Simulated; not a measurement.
# V2Fe4O8, r2SCAN: a self-consistent calculation at fixed positions

Program: an electronic-structure code (development build), plane waves with its own PAW datasets. The cell is a known structure type with other elements put in, at an estimated volume. It was generated, and needn't be a real material.

## Input

Lengths are in Å, energies in eV and positions fractional. Keys for the starting density, mixing and convergence are left out.

```yaml
crystal:
  lattice:
    - [0.0, 4.10433481, 4.10433481]
    - [4.10433481, 0.0, 4.10433481]
    - [4.10433481, 4.10433481, 0.0]
  atoms:
    - { symbol: V, position: [0.125, 0.125, 0.125] }
    - { symbol: V, position: [0.875, 0.875, 0.875] }
    - { symbol: Fe, position: [0.5, 0.5, 0.5] }
    - { symbol: Fe, position: [0.0, 0.5, 0.5] }
    - { symbol: Fe, position: [0.5, 0.5, 0.0] }
    - { symbol: Fe, position: [0.5, 0.0, 0.5] }
    - { symbol: O, position: [0.2606, 0.2606, 0.2606] }
    - { symbol: O, position: [0.2818, 0.7394, 0.7394] }
    - { symbol: O, position: [0.2606, 0.2606, 0.7182] }
    - { symbol: O, position: [0.7394, 0.2818, 0.7394] }
    - { symbol: O, position: [0.7182, 0.2606, 0.2606] }
    - { symbol: O, position: [0.7394, 0.7394, 0.7394] }
    - { symbol: O, position: [0.2606, 0.7182, 0.2606] }
    - { symbol: O, position: [0.7394, 0.7394, 0.2818] }
kpoints:
  mp_grid: { grid: [4, 4, 4], shift: [0.0, 0.0, 0.0] }
magnetization:
  spin_polarized: false
scf:
  occupations: { method: fermi_dirac }
  lower_state_search: "off"
hamiltonian:
  pseudopotentials: { kind: paw }
  xc: r2scan
basis:
  ecutwfc: 500
```

## Result

- Free energy: -28326.5431 eV per cell, -2023.3245 eV per atom (its zero depends on the PAW datasets)
- Energy extrapolated to zero smearing: -28326.3119 eV per cell
- Valence electrons: 138
- k-points at the start of the run: 8
- Spin: not polarised

Electrons near each atom are the smooth valence density's integral over a sphere (radii in Å: V 1.40, Fe 1.40, O 0.95). The spheres may overlap, only waves up to 11 Å⁻¹ are summed, and the values aren't ionic charges.

| Atom | Electrons |
|---|---|
| V 1 | 12.75 |
| V 2 | 12.75 |
| Fe 3 | 16.55 |
| Fe 4 | 16.55 |
| Fe 5 | 16.55 |
| Fe 6 | 16.55 |
| O 7 | 5.78 |
| O 8 | 5.78 |
| O 9 | 5.78 |
| O 10 | 5.78 |
| O 11 | 5.78 |
| O 12 | 5.78 |
| O 13 | 5.78 |
| O 14 | 5.78 |

Long-wave Fourier components of the smooth valence density, as its integral over the cell times exp(-iG·r), in electrons:

| h k l | d, Å | Re | Im |
|---|---|---|---|
| 0 0 1 | 4.739 | -16.9 | 0.00 |
| 0 1 0 | 4.739 | -16.9 | 0.00 |
| 1 0 0 | 4.739 | -16.9 | 0.00 |
| 1 1 1 | 4.739 | 16.9 | 0.00 |
| 0 1 -1 | 2.902 | 16.6 | 0.00 |
| 1 0 -1 | 2.902 | 16.6 | 0.00 |
| 1 1 2 | 2.902 | -16.6 | 0.00 |
| 1 2 1 | 2.902 | -16.6 | 0.00 |
| 1 -1 0 | 2.902 | 16.6 | 0.00 |
| 2 1 1 | 2.902 | -16.6 | 0.00 |
| 0 1 2 | 2.475 | -29.3 | 0.00 |
| 0 2 1 | 2.475 | -29.3 | 0.00 |
| 1 0 2 | 2.475 | -29.3 | 0.00 |
| 1 1 -1 | 2.475 | 29.3 | 0.00 |

This state isn't known to be the ground state.
